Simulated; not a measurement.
# HgC4F6, a composed functional: a self-consistent calculation at fixed positions

Program: an electronic-structure code (development build), plane waves with its own PAW datasets. The cell is disordered. It was generated, and needn't be a real material.

## Input

Lengths are in Å, energies in eV and positions fractional. Keys for the starting density, mixing and convergence are left out.

```yaml
crystal:
  lattice:
    - [5.920291, -0.268279, -0.112752]
    - [0.222873, 5.364768, -0.205286]
    - [0.391105, 0.384412, 5.105187]
  atoms:
    - { symbol: Hg, position: [0.349745, 0.694892, 0.586122] }
    - { symbol: C, position: [0.834352, 0.954483, 0.719874] }
    - { symbol: C, position: [0.199737, 0.980572, 0.112842] }
    - { symbol: F, position: [0.599626, 0.249904, 0.515815] }
    - { symbol: F, position: [0.820865, 0.659182, 0.392012] }
    - { symbol: C, position: [0.623508, 0.967831, 0.158983] }
    - { symbol: C, position: [0.918118, 0.435208, 0.773991] }
    - { symbol: F, position: [0.20672, 0.455108, 0.073008] }
    - { symbol: F, position: [0.879038, 0.296359, 0.21718] }
    - { symbol: F, position: [0.545394, 0.342286, 0.929991] }
    - { symbol: F, position: [0.242265, 0.189953, 0.700901] }
kpoints:
  mp_grid: { grid: [3, 4, 4], shift: [0.0, 0.0, 0.0] }
magnetization:
  spin_polarized: false
scf:
  occupations: { method: methfessel_paxton, width: 0.039 }
  lower_state_search: "off"
hamiltonian:
  pseudopotentials: { kind: paw }
  xc: { exchange: pbe, correlation: lyp }
basis:
  ecutwfc: 420
```

## Result

- Free energy: -19622.6187 eV per cell, -1783.8744 eV per atom (its zero depends on the PAW datasets)
- Energy extrapolated to zero smearing: -19622.6187 eV per cell
- Valence electrons: 78
- k-points at the start of the run: 26
- Spin: not polarised

Electrons near each atom are the smooth valence density's integral over a sphere (radii in Å: Hg 1.40, C 1.06, F 0.96). The spheres may overlap, only waves up to 11 Å⁻¹ are summed, and the values aren't ionic charges.

| Atom | Electrons |
|---|---|
| Hg 1 | 18.20 |
| C 2 | 2.76 |
| C 3 | 2.73 |
| F 4 | 6.45 |
| F 5 | 6.47 |
| C 6 | 2.76 |
| C 7 | 2.70 |
| F 8 | 6.47 |
| F 9 | 6.43 |
| F 10 | 6.46 |
| F 11 | 6.48 |

Long-wave Fourier components of the smooth valence density, as its integral over the cell times exp(-iG·r), in electrons:

| h k l | d, Å | Re | Im |
|---|---|---|---|
| 1 0 0 | 5.919 | -8.97 | -7.18 |
| 0 1 0 | 5.369 | -12.2 | -4.09 |
| 0 0 1 | 5.123 | -10.8 | 6.22 |
| 1 -1 0 | 3.987 | -8.06 | 4.67 |
| 1 0 1 | 3.981 | 19.4 | -8.76 |
| 1 1 0 | 3.966 | 8.48 | 0.79 |
| 0 1 1 | 3.783 | -1.29 | -14.0 |
| 1 0 -1 | 3.774 | -5.29 | 9.61 |
| 0 1 -1 | 3.634 | 1.11 | -15.6 |
| 1 1 1 | 3.241 | -8.86 | 11.3 |
| 1 -1 1 | 3.156 | 5.25 | 4.02 |
| 1 -1 -1 | 3.136 | 5.17 | -5.25 |
| 1 1 -1 | 3.041 | -4.90 | -1.13 |
| 2 0 0 | 2.959 | -12.1 | 10.2 |

This state isn't known to be the ground state.
